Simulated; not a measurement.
# H16Ru4Mg8, a composed functional: a self-consistent calculation at fixed positions

Program: an electronic-structure code (development build), plane waves with its own PAW datasets. The cell is a slab in vacuum. It was generated, and needn't be a real material.

## Input

Lengths are in Å, energies in eV and positions fractional. Keys for the starting density, mixing and convergence are left out.

```yaml
crystal:
  lattice:
    - [5.518109, 0.0, 0.0]
    - [0.016212, -4.90152, 0.0]
    - [0.0, 0.0, 27.13657102]
  atoms:
    - { symbol: H, position: [0.18745, 0.522269, 0.40380968] }
    - { symbol: H, position: [0.002129, 0.520592, 0.604567] }
    - { symbol: H, position: [0.709574, 0.014139, 0.31457331] }
    - { symbol: H, position: [0.537162, 0.015726, 0.51455806] }
    - { symbol: H, position: [0.71246, 0.484489, 0.31323044] }
    - { symbol: H, position: [0.541034, 0.484341, 0.51458497] }
    - { symbol: H, position: [0.182644, 0.990283, 0.40445551] }
    - { symbol: H, position: [0.018108, 0.98286, 0.60529703] }
    - { symbol: Ru, position: [0.025422, 0.753523, 0.4329831] }
    - { symbol: Ru, position: [0.840913, 0.754836, 0.63321611] }
    - { symbol: Ru, position: [0.70063, 0.250655, 0.48607301] }
    - { symbol: Ru, position: [0.529815, 0.254093, 0.68676956] }
    - { symbol: H, position: [0.793618, 0.74953, 0.3904122] }
    - { symbol: H, position: [0.621196, 0.756455, 0.59070338] }
    - { symbol: H, position: [0.097904, 0.250142, 0.3294864] }
    - { symbol: H, position: [0.928835, 0.261121, 0.52890345] }
    - { symbol: H, position: [0.536576, 0.248828, 0.43508464] }
    - { symbol: H, position: [0.355021, 0.255508, 0.6356371] }
    - { symbol: H, position: [0.187846, 0.756905, 0.48430045] }
    - { symbol: H, position: [0.007662, 0.754473, 0.68541714] }
    - { symbol: Mg, position: [0.519827, 0.750409, 0.44651252] }
    - { symbol: Mg, position: [0.349436, 0.755948, 0.64527245] }
    - { symbol: Mg, position: [0.20143, 0.250041, 0.47294376] }
    - { symbol: Mg, position: [0.027299, 0.258223, 0.67402833] }
    - { symbol: Mg, position: [0.853859, 0.25255, 0.38970995] }
    - { symbol: Mg, position: [0.684245, 0.252388, 0.58916346] }
    - { symbol: Mg, position: [0.041073, 0.753244, 0.33051851] }
    - { symbol: Mg, position: [0.872496, 0.753127, 0.53078799] }
kpoints:
  mp_grid: { grid: [3, 4, 1], shift: [0.5, 0.5, 0.0] }
magnetization:
  spin_polarized: false
scf:
  occupations: { method: fermi_dirac, width: 0.0251 }
  lower_state_search: "off"
hamiltonian:
  pseudopotentials: { kind: paw }
  xc: { exchange: rpbe, correlation: pbe }
efield:
  axis: 3
  dipole_correction: true
basis:
  ecutwfc: 420
```

## Result

- Free energy: -39211.7699 eV per cell, -1400.4204 eV per atom (its zero depends on the PAW datasets)
- Energy extrapolated to zero smearing: -39211.7594 eV per cell
- Valence electrons: 160
- k-points at the start of the run: 6
- Spin: not polarised

Electrons near each atom are the smooth valence density's integral over a sphere (radii in Å: H 0.66, Ru 1.40, Mg 1.40). The spheres may overlap, only waves up to 11 Å⁻¹ are summed, and the values aren't ionic charges.

| Atom | Electrons |
|---|---|
| H 1 | 0.70 |
| H 2 | 0.71 |
| H 3 | 0.53 |
| H 4 | 0.70 |
| H 5 | 0.52 |
| H 6 | 0.71 |
| H 7 | 0.70 |
| H 8 | 0.70 |
| Ru 9 | 15.62 |
| Ru 10 | 15.54 |
| Ru 11 | 15.62 |
| Ru 12 | 15.00 |
| H 13 | 0.69 |
| H 14 | 0.72 |
| H 15 | 0.60 |
| H 16 | 0.70 |
| H 17 | 0.73 |
| H 18 | 0.69 |
| H 19 | 0.73 |
| H 20 | 0.68 |
| Mg 21 | 9.02 |
| Mg 22 | 8.96 |
| Mg 23 | 9.02 |
| Mg 24 | 8.96 |
| Mg 25 | 8.93 |
| Mg 26 | 8.99 |
| Mg 27 | 8.67 |
| Mg 28 | 8.99 |

Long-wave Fourier components of the smooth valence density, as the integral over the cell of the density times exp(-iG·r), in electrons:

| h k l | d, Å | Re | Im |
|---|---|---|---|
| 0 0 1 | 27.137 | -120 | 21.2 |
| 0 0 2 | 13.568 | 35.4 | -14.2 |
| 0 0 3 | 9.046 | 21.4 | -17.6 |
| 0 0 4 | 6.784 | -18.6 | 44.6 |
| 1 0 0 | 5.518 | 18.3 | 28.9 |
| 0 0 5 | 5.427 | -14.0 | -44.8 |
| 1 0 1 | 5.407 | -21.3 | -41.3 |
| 1 0 -1 | 5.407 | -8.11 | -7.99 |
| 1 0 2 | 5.112 | 15.7 | 31.9 |
| 1 0 -2 | 5.112 | -6.15 | -2.73 |
| 0 1 0 | 4.902 | 0.31 | -0.12 |
| 0 1 1 | 4.824 | 11.5 | -2.56 |
| 0 1 -1 | 4.824 | -12.4 | -1.85 |
| 1 0 3 | 4.711 | -4.71 | -8.01 |

This state isn't known to be the ground state.
